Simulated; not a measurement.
# F6Br2, r2SCAN: a self-consistent calculation at fixed positions

Program: an electronic-structure code (development build), plane waves with its own PAW datasets. The cell is disordered. It was generated, and needn't be a real material.

## Input

Lengths are in Å, energies in eV and positions fractional. Keys for the starting density, mixing and convergence are left out.

```yaml
crystal:
  lattice:
    - [5.167798, -1.00898, -0.314737]
    - [0.434688, 5.650446, 0.025477]
    - [0.069373, 0.777426, 4.492861]
  atoms:
    - { symbol: F, position: [0.218476, 0.947343, 0.974675] }
    - { symbol: F, position: [0.528747, 0.213699, 0.114079] }
    - { symbol: F, position: [0.277304, 0.086681, 0.491816] }
    - { symbol: F, position: [0.113509, 0.543317, 0.673995] }
    - { symbol: F, position: [0.527111, 0.504883, 0.724929] }
    - { symbol: F, position: [0.152918, 0.398792, 0.161399] }
    - { symbol: Br, position: [0.767887, 0.679227, 0.211501] }
    - { symbol: Br, position: [0.794254, 0.125692, 0.653303] }
kpoints:
  mp_grid: { grid: [4, 3, 4], shift: [0.5, 0.5, 0.5] }
magnetization:
  spin_polarized: false
scf:
  occupations: { method: fermi_dirac, width: 0.1206 }
  lower_state_search: "off"
hamiltonian:
  pseudopotentials: { kind: paw }
  xc: r2scan
basis:
  ecutwfc: 500
```

## Result

- Free energy: -10421.7480 eV per cell, -1302.7185 eV per atom (its zero depends on the PAW datasets)
- Energy extrapolated to zero smearing: -10421.4142 eV per cell
- Valence electrons: 56
- k-points at the start of the run: 24
- Spin: not polarised

Electrons near each atom are the smooth valence density's integral over a sphere (radii in Å: F 0.96, Br 1.40). The spheres may overlap, only waves up to 11 Å⁻¹ are summed, and the values aren't ionic charges.

| Atom | Electrons |
|---|---|
| F 1 | 6.39 |
| F 2 | 6.39 |
| F 3 | 6.37 |
| F 4 | 6.38 |
| F 5 | 6.41 |
| F 6 | 6.37 |
| Br 7 | 5.43 |
| Br 8 | 5.41 |

Long-wave Fourier components of the smooth valence density, as its integral over the cell times exp(-iG·r), in electrons:

| h k l | d, Å | Re | Im |
|---|---|---|---|
| 0 1 0 | 5.549 | -3.45 | -8.47 |
| 1 0 0 | 5.231 | -2.03 | -10.4 |
| 0 0 1 | 4.482 | 2.65 | 2.30 |
| 1 -1 0 | 4.021 | 1.07 | -7.97 |
| 0 1 1 | 3.815 | -2.75 | -3.18 |
| 1 1 0 | 3.622 | -4.38 | 2.49 |
| 1 0 -1 | 3.504 | -2.21 | -0.84 |
| 1 0 1 | 3.311 | -1.66 | -1.24 |
| 1 -1 -1 | 3.276 | 1.61 | -2.46 |
| 0 1 -1 | 3.231 | 4.85 | 3.68 |
| 1 1 1 | 2.919 | 2.77 | 13.1 |
| 0 2 0 | 2.774 | 11.3 | -5.58 |
| 1 -1 1 | 2.773 | -3.72 | -4.21 |
| 1 1 -1 | 2.725 | 1.15 | -9.12 |

This state isn't known to be the ground state.
